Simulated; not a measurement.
# TaOIn, revPBE: a self-consistent calculation at fixed positions

Program: an electronic-structure code (development build), plane waves with its own PAW datasets. The system is an isolated atom, molecule or cluster in a periodic box.

## Input

Lengths are in Å, energies in eV and positions fractional. Keys for the starting density, mixing and convergence are left out.

```yaml
crystal:
  lattice:
    - [9.097227, 0.0, 0.0]
    - [0.0, 9.529531, 0.0]
    - [0.0, 0.0, 12.193154]
  atoms:
    - { symbol: Ta, position: [0.537463299, 0.441553908, 0.345095414] }
    - { symbol: O, position: [0.477340599, 0.50447717, 0.494460019] }
    - { symbol: In, position: [0.462536701, 0.558446092, 0.654904586] }
kpoints:
  mp_grid: { grid: [1, 1, 1], shift: [0.0, 0.0, 0.0] }
magnetization:
  spin_polarized: false
scf:
  occupations: { method: cold, width: 0.1744 }
  lower_state_search: "off"
hamiltonian:
  pseudopotentials: { kind: paw }
  xc: revpbe
basis:
  ecutwfc: 420
```

## Result

- Free energy: -16107.0733 eV per cell, -5369.0244 eV per atom (its zero depends on the PAW datasets)
- Energy extrapolated to zero smearing: -16107.0172 eV per cell
- Valence electrons: 32
- k-points at the start of the run: 1
- Spin: not polarised

Electrons near each atom are the smooth valence density's integral over a sphere (radii in Å: Ta 1.40, O 0.95, In 1.40). The spheres may overlap, only waves up to 11 Å⁻¹ are summed, and the values aren't ionic charges.

| Atom | Electrons |
|---|---|
| Ta 1 | 10.85 |
| O 2 | 5.63 |
| In 3 | 11.39 |

Long-wave Fourier components of the smooth valence density, as its integral over the cell times exp(-iG·r), in electrons:

| h k l | d, Å | Re | Im |
|---|---|---|---|
| 0 0 1 | 12.193 | -19.9 | -0.34 |
| 0 1 0 | 9.530 | -28.3 | 0.23 |
| 1 0 0 | 9.097 | -28.9 | -0.91 |
| 0 1 1 | 7.508 | 11.1 | -0.05 |
| 0 1 -1 | 7.508 | 24.6 | -0.17 |
| 1 0 1 | 7.291 | 22.5 | 0.80 |
| 1 0 -1 | 7.291 | 13.9 | 0.80 |
| 1 1 0 | 6.580 | 27.6 | 0.59 |
| 1 -1 0 | 6.580 | 23.9 | 1.27 |
| 0 0 2 | 6.097 | -2.20 | 0.39 |
| 1 1 1 | 5.791 | -15.1 | -0.37 |
| 1 1 -1 | 5.791 | -19.8 | -0.91 |
| 1 -1 1 | 5.791 | -25.2 | -0.91 |
| 1 -1 -1 | 5.791 | -5.55 | -1.09 |

This state isn't known to be the ground state.
